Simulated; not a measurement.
# Ca2Si2K2S8, r2SCAN: a self-consistent calculation at fixed positions

Program: an electronic-structure code (development build), plane waves with its own PAW datasets. The cell is a known structure type with other elements put in, at an estimated volume. It was generated, and needn't be a real material.

## Input

Lengths are in Å, energies in eV and positions fractional. Keys for the starting density, mixing and convergence are left out.

```yaml
crystal:
  lattice:
    - [6.31132, 0.0, 0.0]
    - [0.0, 6.464536, 0.0]
    - [-2.576052, 0.0, 8.009042]
  atoms:
    - { symbol: Ca, position: [0.27007, 0.21137, 0.44926] }
    - { symbol: Ca, position: [0.72993, 0.71137, 0.55074] }
    - { symbol: Si, position: [0.7165, 0.1785, 0.32] }
    - { symbol: Si, position: [0.2835, 0.6785, 0.68] }
    - { symbol: K, position: [0.2251, 0.1914, 0.934] }
    - { symbol: K, position: [0.7749, 0.6914, 0.066] }
    - { symbol: S, position: [0.4811, 0.9418, 0.7095] }
    - { symbol: S, position: [0.5189, 0.4418, 0.2905] }
    - { symbol: S, position: [0.5205, 0.4424, 0.7267] }
    - { symbol: S, position: [0.4795, 0.9424, 0.2733] }
    - { symbol: S, position: [0.9116, 0.1777, 0.1645] }
    - { symbol: S, position: [0.0884, 0.6777, 0.8355] }
    - { symbol: S, position: [0.0858, 0.6324, 0.4343] }
    - { symbol: S, position: [0.9142, 0.1324, 0.5657] }
kpoints:
  mp_grid: { grid: [3, 3, 3], shift: [0.5, 0.5, 0.0] }
magnetization:
  spin_polarized: false
scf:
  occupations: { method: fermi_dirac }
  lower_state_search: "off"
hamiltonian:
  pseudopotentials: { kind: paw }
  xc: r2scan
basis:
  ecutwfc: 500
```

## Result

- Free energy: -15270.9116 eV per cell, -1090.7794 eV per atom (its zero depends on the PAW datasets)
- Energy extrapolated to zero smearing: -15270.7257 eV per cell
- Valence electrons: 94
- k-points at the start of the run: 10
- Spin: not polarised

Electrons near each atom are the smooth valence density's integral over a sphere (radii in Å: Ca 1.40, Si 1.40, K 1.40, S 1.32). The spheres may overlap, only waves up to 11 Å⁻¹ are summed, and the values aren't ionic charges.

| Atom | Electrons |
|---|---|
| Ca 1 | 8.51 |
| Ca 2 | 8.51 |
| Si 3 | 4.45 |
| Si 4 | 4.45 |
| K 5 | 7.83 |
| K 6 | 7.83 |
| S 7 | 5.47 |
| S 8 | 5.47 |
| S 9 | 5.46 |
| S 10 | 5.46 |
| S 11 | 5.47 |
| S 12 | 5.47 |
| S 13 | 5.45 |
| S 14 | 5.45 |

Long-wave Fourier components of the smooth valence density, as its integral over the cell times exp(-iG·r), in electrons:

| h k l | d, Å | Re | Im |
|---|---|---|---|
| 0 0 1 | 8.009 | -13.6 | 0.00 |
| 1 0 0 | 6.008 | -3.65 | 0.00 |
| 1 0 -1 | 5.720 | -2.96 | 0.00 |
| 0 1 1 | 5.030 | -7.75 | -2.26 |
| 0 1 -1 | 5.030 | 7.75 | 2.26 |
| 1 1 0 | 4.401 | -14.5 | -3.42 |
| 1 -1 0 | 4.401 | 14.5 | -3.42 |
| 1 1 -1 | 4.284 | 1.03 | -3.13 |
| 1 -1 -1 | 4.284 | -1.03 | -3.13 |
| 1 0 1 | 4.225 | 10.3 | 0.00 |
| 0 0 2 | 4.005 | 4.57 | 0.00 |
| 1 0 -2 | 3.934 | -5.09 | 0.00 |
| 1 1 1 | 3.537 | -1.03 | -2.26 |
| 1 -1 1 | 3.537 | 1.03 | -2.26 |

This state isn't known to be the ground state.
